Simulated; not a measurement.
# I2Sb2Se4Mn2, a composed functional: a self-consistent calculation at fixed positions

Program: an electronic-structure code (development build), plane waves with its own PAW datasets. The cell matches entry 2013470 of the Crystallography Open Database, at 1.003 times its volume per atom.

## Input

Lengths are in Å, energies in eV and positions fractional. Keys for the starting density, mixing and convergence are left out.

```yaml
crystal:
  lattice:
    - [0.0, 4.039427, 0.0]
    - [6.665319, -2.019713, 0.0]
    - [0.224166, 0.0, -10.111347]
  atoms:
    - { symbol: I, position: [0.36336, 0.72672, 0.9229] }
    - { symbol: I, position: [0.63664, 0.27328, 0.0771] }
    - { symbol: Sb, position: [0.29385, 0.5877, 0.31524] }
    - { symbol: Sb, position: [0.70615, 0.4123, 0.68476] }
    - { symbol: Se, position: [0.07442, 0.14884, 0.74199] }
    - { symbol: Se, position: [0.92558, 0.85116, 0.25801] }
    - { symbol: Se, position: [0.3611, 0.7222, 0.55477] }
    - { symbol: Se, position: [0.6389, 0.2778, 0.44523] }
    - { symbol: Mn, position: [0.0, 0.0, 0.5] }
    - { symbol: Mn, position: [0.0, 0.0, 0.0] }
kpoints:
  mp_grid: { grid: [5, 3, 2], shift: [0.0, 0.0, 0.0] }
magnetization:
  spin_polarized: false
scf:
  occupations: { method: fermi_dirac, width: 0.0203 }
  lower_state_search: "off"
hamiltonian:
  pseudopotentials: { kind: paw }
  xc: { exchange: r2scan, correlation: pbe }
basis:
  ecutwfc: 500
```

## Result

- Free energy: -57769.4135 eV per cell, -5776.9414 eV per atom (its zero depends on the PAW datasets)
- Energy extrapolated to zero smearing: -57769.3943 eV per cell
- Valence electrons: 158
- k-points at the start of the run: 16
- Spin: not polarised

Electrons near each atom are the smooth valence density's integral over a sphere (radii in Å: I 1.40, Sb 1.40, Se 1.40, Mn 1.40). The spheres may overlap, only waves up to 11 Å⁻¹ are summed, and the values aren't ionic charges.

| Atom | Electrons |
|---|---|
| I 1 | 15.09 |
| I 2 | 15.09 |
| Sb 3 | 12.89 |
| Sb 4 | 12.89 |
| Se 5 | 15.02 |
| Se 6 | 15.02 |
| Se 7 | 15.03 |
| Se 8 | 15.03 |
| Mn 9 | 13.95 |
| Mn 10 | 13.96 |

Long-wave Fourier components of the smooth valence density, as its integral over the cell times exp(-iG·r), in electrons:

| h k l | d, Å | Re | Im |
|---|---|---|---|
| 0 0 1 | 10.111 | -13.2 | 0.00 |
| 0 1 0 | 6.664 | 13.1 | 0.00 |
| 0 1 1 | 5.622 | 20.3 | 0.00 |
| 0 1 -1 | 5.508 | -3.43 | 0.00 |
| 0 0 2 | 5.056 | 19.2 | 0.00 |
| 0 1 2 | 4.071 | 1.24 | 0.00 |
| 0 1 -2 | 3.985 | 30.4 | 0.00 |
| 1 -1 0 | 3.866 | 8.20 | 0.00 |
| 1 0 0 | 3.866 | 8.20 | 0.00 |
| 1 0 1 | 3.619 | 9.79 | 0.00 |
| 1 -1 -1 | 3.619 | 9.79 | 0.00 |
| 1 0 -1 | 3.603 | -5.42 | 0.00 |
| 1 -1 1 | 3.603 | -5.42 | 0.00 |
| 0 0 3 | 3.370 | 12.2 | 0.00 |

This state isn't known to be the ground state.
